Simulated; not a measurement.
# B2Na2P4K3, r2SCAN: a self-consistent calculation at fixed positions

Program: an electronic-structure code (development build), plane waves with its own PAW datasets. The cell is a crystal's, with a point defect. It was generated, and needn't be a real material.

## Input

Lengths are in Å, energies in eV and positions fractional. Keys for the starting density, mixing and convergence are left out.

```yaml
crystal:
  lattice:
    - [-0.085815, 4.922419, 0.129903]
    - [6.087009, -2.568938, -0.089802]
    - [-0.063239, 2.193019, -10.238776]
  atoms:
    - { symbol: B, position: [0.49087, 0.997632, 0.000153] }
    - { symbol: Na, position: [0.298824, 0.460761, 0.866987] }
    - { symbol: Na, position: [0.704056, 0.540141, 0.135923] }
    - { symbol: P, position: [0.469273, 0.295008, 0.376311] }
    - { symbol: P, position: [0.533255, 0.698756, 0.628179] }
    - { symbol: K, position: [0.993531, 0.152908, 0.178608] }
    - { symbol: B, position: [0.5016, 0.500577, 0.499689] }
    - { symbol: P, position: [0.337731, 0.762476, 0.085481] }
    - { symbol: P, position: [0.65381, 0.238726, 0.908133] }
    - { symbol: K, position: [0.170414, 0.755893, 0.406592] }
    - { symbol: K, position: [0.831424, 0.237542, 0.588521] }
kpoints:
  mp_grid: { grid: [4, 3, 2], shift: [0.0, 0.5, 0.5] }
magnetization:
  spin_polarized: false
scf:
  occupations: { method: fermi_dirac }
  lower_state_search: "off"
hamiltonian:
  pseudopotentials: { kind: paw }
  xc: r2scan
basis:
  ecutwfc: 500
```

## Result

- Free energy: -10958.0758 eV per cell, -996.1887 eV per atom (its zero depends on the PAW datasets)
- Energy extrapolated to zero smearing: -10957.9861 eV per cell
- Valence electrons: 71
- k-points at the start of the run: 12
- Spin: not polarised

Electrons near each atom are the smooth valence density's integral over a sphere (radii in Å: B 1.15, Na 1.40, P 1.39, K 1.40). The spheres may overlap, only waves up to 11 Å⁻¹ are summed, and the values aren't ionic charges.

| Atom | Electrons |
|---|---|
| B 1 | 3.25 |
| Na 2 | 8.28 |
| Na 3 | 8.30 |
| P 4 | 4.71 |
| P 5 | 4.60 |
| K 6 | 7.83 |
| B 7 | 3.06 |
| P 8 | 4.85 |
| P 9 | 4.72 |
| K 10 | 7.85 |
| K 11 | 7.85 |

Long-wave Fourier components of the smooth valence density, as its integral over the cell times exp(-iG·r), in electrons:

| h k l | d, Å | Re | Im |
|---|---|---|---|
| 0 0 1 | 10.293 | 2.36 | -7.55 |
| 0 1 0 | 6.041 | -12.4 | -6.03 |
| 0 1 1 | 5.212 | 1.77 | -5.67 |
| 0 1 -1 | 5.208 | -6.45 | 1.33 |
| 0 0 2 | 5.147 | 7.42 | -5.11 |
| 1 -1 0 | 4.546 | -2.43 | 5.37 |
| 1 -1 1 | 4.452 | -6.08 | -0.73 |
| 1 0 0 | 4.438 | -5.69 | 0.09 |
| 1 0 1 | 4.351 | -2.93 | -6.36 |
| 0 1 2 | 3.919 | -0.84 | -0.13 |
| 1 -1 -1 | 3.917 | 15.6 | 4.53 |
| 0 1 -2 | 3.916 | 0.85 | 5.76 |
| 1 0 -1 | 3.847 | -5.41 | 5.35 |
| 1 -1 2 | 3.742 | -4.56 | -5.52 |

This state isn't known to be the ground state.
